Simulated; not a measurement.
# Gd6Ge10, PBE: a self-consistent calculation at fixed positions

Program: an electronic-structure code (development build), plane waves with its own PAW datasets. The cell matches entry 4332827 of the Crystallography Open Database, at 1.040 times its volume per atom.

## Input

Lengths are in Å, energies in eV and positions fractional. Keys for the starting density, mixing and convergence are left out.

```yaml
crystal:
  lattice:
    - [-5.861522, 0.0, 0.0]
    - [2.930761, 0.0, 6.984396]
    - [2.930761, 8.793195, 0.0]
  atoms:
    - { symbol: Gd, position: [0.99981, 0.99962, 0.0] }
    - { symbol: Gd, position: [0.24981, 0.49962, 0.5] }
    - { symbol: Gd, position: [0.57782, 0.51308, 0.16358] }
    - { symbol: Gd, position: [0.93526, 0.51308, 0.83642] }
    - { symbol: Gd, position: [0.34884, 0.01308, 0.66358] }
    - { symbol: Gd, position: [0.66424, 0.01308, 0.33642] }
    - { symbol: Ge, position: [0.44752, 0.89504, 0.0] }
    - { symbol: Ge, position: [0.69752, 0.39504, 0.5] }
    - { symbol: Ge, position: [0.92233, 0.31176, 0.13536] }
    - { symbol: Ge, position: [0.38943, 0.31176, 0.86464] }
    - { symbol: Ge, position: [0.77479, 0.81176, 0.63536] }
    - { symbol: Ge, position: [0.03697, 0.81176, 0.36464] }
    - { symbol: Ge, position: [0.17925, 0.67344, 0.17394] }
    - { symbol: Ge, position: [0.49419, 0.67344, 0.82606] }
    - { symbol: Ge, position: [0.91813, 0.17344, 0.67394] }
    - { symbol: Ge, position: [0.25531, 0.17344, 0.32606] }
kpoints:
  mp_grid: { grid: [4, 3, 2], shift: [0.0, 0.0, 0.0] }
magnetization:
  spin_polarized: false
scf:
  occupations: { method: fermi_dirac }
  lower_state_search: "off"
hamiltonian:
  pseudopotentials: { kind: paw }
  xc: pbe
basis:
  ecutwfc: 420
```

## Result

- Free energy: -98912.3330 eV per cell, -6182.0208 eV per atom (its zero depends on the PAW datasets)
- Energy extrapolated to zero smearing: -98909.7964 eV per cell
- Valence electrons: 248
- k-points at the start of the run: 14
- Spin: not polarised

Electrons near each atom are the smooth valence density's integral over a sphere (radii in Å: Gd 1.40, Ge 1.40). The spheres may overlap, only waves up to 11 Å⁻¹ are summed, and the values aren't ionic charges.

| Atom | Electrons |
|---|---|
| Gd 1 | 15.88 |
| Gd 2 | 15.88 |
| Gd 3 | 15.90 |
| Gd 4 | 15.90 |
| Gd 5 | 15.90 |
| Gd 6 | 15.90 |
| Ge 7 | 12.95 |
| Ge 8 | 12.95 |
| Ge 9 | 12.96 |
| Ge 10 | 12.96 |
| Ge 11 | 12.96 |
| Ge 12 | 12.96 |
| Ge 13 | 13.06 |
| Ge 14 | 13.06 |
| Ge 15 | 13.06 |
| Ge 16 | 13.06 |

Long-wave Fourier components of the smooth valence density, as its integral over the cell times exp(-iG·r), in electrons:

| h k l | d, Å | Re | Im |
|---|---|---|---|
| 0 1 1 | 5.469 | -4.18 | 7.63 |
| 0 1 -1 | 5.469 | -4.18 | 7.63 |
| 1 0 0 | 5.167 | 2.08 | -4.13 |
| 1 0 -1 | 5.167 | 4.13 | 2.08 |
| 1 -1 0 | 5.167 | 2.08 | 4.13 |
| 1 -1 -1 | 5.167 | 4.13 | -2.08 |
| 0 0 2 | 4.397 | -7.66 | 0.00 |
| 1 0 1 | 3.974 | -6.08 | -11.5 |
| 1 0 -2 | 3.974 | -11.5 | 6.08 |
| 1 -1 1 | 3.974 | -6.08 | 11.5 |
| 1 -1 -2 | 3.974 | -11.5 | -6.09 |
| 1 1 0 | 3.570 | 6.59 | -8.79 |
| 1 1 -1 | 3.570 | -8.79 | -6.59 |
| 1 -2 0 | 3.570 | 6.59 | 8.79 |

This state isn't known to be the ground state.
